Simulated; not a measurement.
# CeBiAu4O8, r2SCAN: a self-consistent calculation at fixed positions

Program: an electronic-structure code (development build), plane waves with its own PAW datasets. The cell is a crystal's, with a point defect. It was generated, and needn't be a real material.

## Input

Lengths are in Å, energies in eV and positions fractional. Keys for the starting density, mixing and convergence are left out.

```yaml
crystal:
  lattice:
    - [-0.011079, 6.147497, -0.010612]
    - [6.194094, -0.011079, 0.010848]
    - [3.082409, 3.07711, -5.180487]
  atoms:
    - { symbol: Ce, position: [0.364358, 0.125749, 0.753138] }
    - { symbol: Bi, position: [0.632887, 0.887874, 0.247774] }
    - { symbol: Au, position: [0.52017, 0.508158, 0.973238] }
    - { symbol: Au, position: [0.982085, 0.49368, 0.522042] }
    - { symbol: Au, position: [0.990724, 0.504806, 0.015958] }
    - { symbol: Au, position: [0.99889, 0.003908, 0.516024] }
    - { symbol: O, position: [0.365923, 0.477544, 0.352715] }
    - { symbol: O, position: [0.985268, 0.265681, 0.851839] }
    - { symbol: O, position: [0.766549, 0.162917, 0.358968] }
    - { symbol: O, position: [0.654482, 0.877297, 0.845742] }
    - { symbol: O, position: [0.637424, 0.499914, 0.651365] }
    - { symbol: O, position: [0.01938, 0.719898, 0.150158] }
    - { symbol: O, position: [0.216948, 0.848518, 0.639485] }
    - { symbol: O, position: [0.314282, 0.109222, 0.16392] }
kpoints:
  mp_grid: { grid: [4, 4, 4], shift: [0.5, 0.5, 0.0] }
magnetization:
  spin_polarized: false
scf:
  occupations: { method: fermi_dirac }
  lower_state_search: standard
hamiltonian:
  pseudopotentials: { kind: paw }
  xc: r2scan
total_charge: 1
basis:
  ecutwfc: 500
```

## Result

- Free energy: -76208.4215 eV per cell, -5443.4587 eV per atom (its zero depends on the PAW datasets)
- Energy extrapolated to zero smearing: -76208.2637 eV per cell
- Valence electrons: 150
- k-points at the start of the run: 32
- Spin: not polarised

Electrons near each atom are the smooth valence density's integral over a sphere (radii in Å: Ce 1.40, Bi 1.40, Au 1.40, O 0.95). The spheres may overlap, only waves up to 11 Å⁻¹ are summed, and the values aren't ionic charges.

| Atom | Electrons |
|---|---|
| Ce 1 | 9.08 |
| Bi 2 | 12.38 |
| Au 3 | 17.92 |
| Au 4 | 18.09 |
| Au 5 | 17.91 |
| Au 6 | 18.09 |
| O 7 | 5.55 |
| O 8 | 5.62 |
| O 9 | 5.60 |
| O 10 | 5.63 |
| O 11 | 5.74 |
| O 12 | 5.63 |
| O 13 | 5.66 |
| O 14 | 5.57 |

Long-wave Fourier components of the smooth valence density, as its integral over the cell times exp(-iG·r), in electrons:

| h k l | d, Å | Re | Im |
|---|---|---|---|
| 0 1 0 | 5.325 | -15.4 | 1.15 |
| 0 1 1 | 5.308 | -16.9 | -1.37 |
| 1 0 1 | 5.295 | -17.6 | 2.55 |
| 1 0 0 | 5.279 | 18.6 | 6.61 |
| 0 0 1 | 5.181 | -0.74 | 1.29 |
| 1 -1 0 | 4.371 | -0.32 | -0.65 |
| 1 1 1 | 4.356 | 1.90 | 5.44 |
| 1 -1 1 | 3.349 | 9.28 | 3.14 |
| 1 1 0 | 3.334 | -8.76 | -4.71 |
| 1 1 2 | 3.334 | 9.22 | 2.04 |
| 1 -1 -1 | 3.333 | -9.14 | -4.00 |
| 0 2 1 | 3.097 | -9.52 | -1.21 |
| 2 0 1 | 3.074 | 10.1 | 0.39 |
| 0 1 -1 | 3.021 | -22.4 | 6.30 |

This state isn't known to be the ground state.
